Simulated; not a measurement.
# TbAl2Ge2, a composed functional: a self-consistent calculation at fixed positions

Program: an electronic-structure code (development build), plane waves with its own PAW datasets. The cell matches entry 1537022 of the Crystallography Open Database, at 1.022 times its volume per atom.

## Input

Lengths are in Å, energies in eV and positions fractional. Keys for the starting density, mixing and convergence are left out.

```yaml
crystal:
  lattice:
    - [4.269117, 0.0, 0.0]
    - [-2.134558, 3.697168, 0.0]
    - [0.0, 0.0, 6.709907]
  atoms:
    - { symbol: Tb, position: [0.0, 0.0, 0.0] }
    - { symbol: Al, position: [0.3333, 0.6667, 0.6438] }
    - { symbol: Al, position: [0.6667, 0.3333, 0.3562] }
    - { symbol: Ge, position: [0.3333, 0.6667, 0.2585] }
    - { symbol: Ge, position: [0.6667, 0.3333, 0.7415] }
kpoints:
  mp_grid: { grid: [5, 5, 3], shift: [0.0, 0.0, 0.0] }
magnetization:
  spin_polarized: false
scf:
  occupations: { method: fermi_dirac }
  lower_state_search: standard
hamiltonian:
  pseudopotentials: { kind: paw }
  xc: { exchange: r2scan, correlation: pbe }
basis:
  ecutwfc: 500
```

## Result

- Free energy: -19638.4644 eV per cell, -3927.6929 eV per atom (its zero depends on the PAW datasets)
- Energy extrapolated to zero smearing: -19638.3876 eV per cell
- Valence electrons: 53
- k-points at the start of the run: 24
- Spin: not polarised

Electrons near each atom are the smooth valence density's integral over a sphere (radii in Å: Tb 1.40, Al 1.40, Ge 1.40). The spheres may overlap, only waves up to 11 Å⁻¹ are summed, and the values aren't ionic charges.

| Atom | Electrons |
|---|---|
| Tb 1 | 16.76 |
| Al 2 | 2.12 |
| Al 3 | 2.12 |
| Ge 4 | 13.27 |
| Ge 5 | 13.27 |

Long-wave Fourier components of the smooth valence density, as its integral over the cell times exp(-iG·r), in electrons:

| h k l | d, Å | Re | Im |
|---|---|---|---|
| 0 0 1 | 6.710 | 12.7 | 0.00 |
| 0 1 0 | 3.697 | 1.46 | 0.00 |
| 1 0 0 | 3.697 | 1.46 | 0.00 |
| 1 -1 0 | 3.697 | 1.45 | 0.00 |
| 0 0 2 | 3.355 | -8.44 | 0.00 |
| 0 1 1 | 3.238 | 29.9 | 0.00 |
| 0 1 -1 | 3.238 | -3.59 | 0.00 |
| 1 0 1 | 3.238 | -3.59 | 0.00 |
| 1 0 -1 | 3.238 | 29.9 | 0.00 |
| 1 -1 1 | 3.238 | 29.9 | 0.00 |
| 1 -1 -1 | 3.238 | -3.58 | 0.00 |
| 0 1 2 | 2.485 | 17.0 | 0.00 |
| 0 1 -2 | 2.485 | 19.9 | 0.00 |
| 1 0 2 | 2.485 | 19.9 | 0.00 |

This state isn't known to be the ground state.
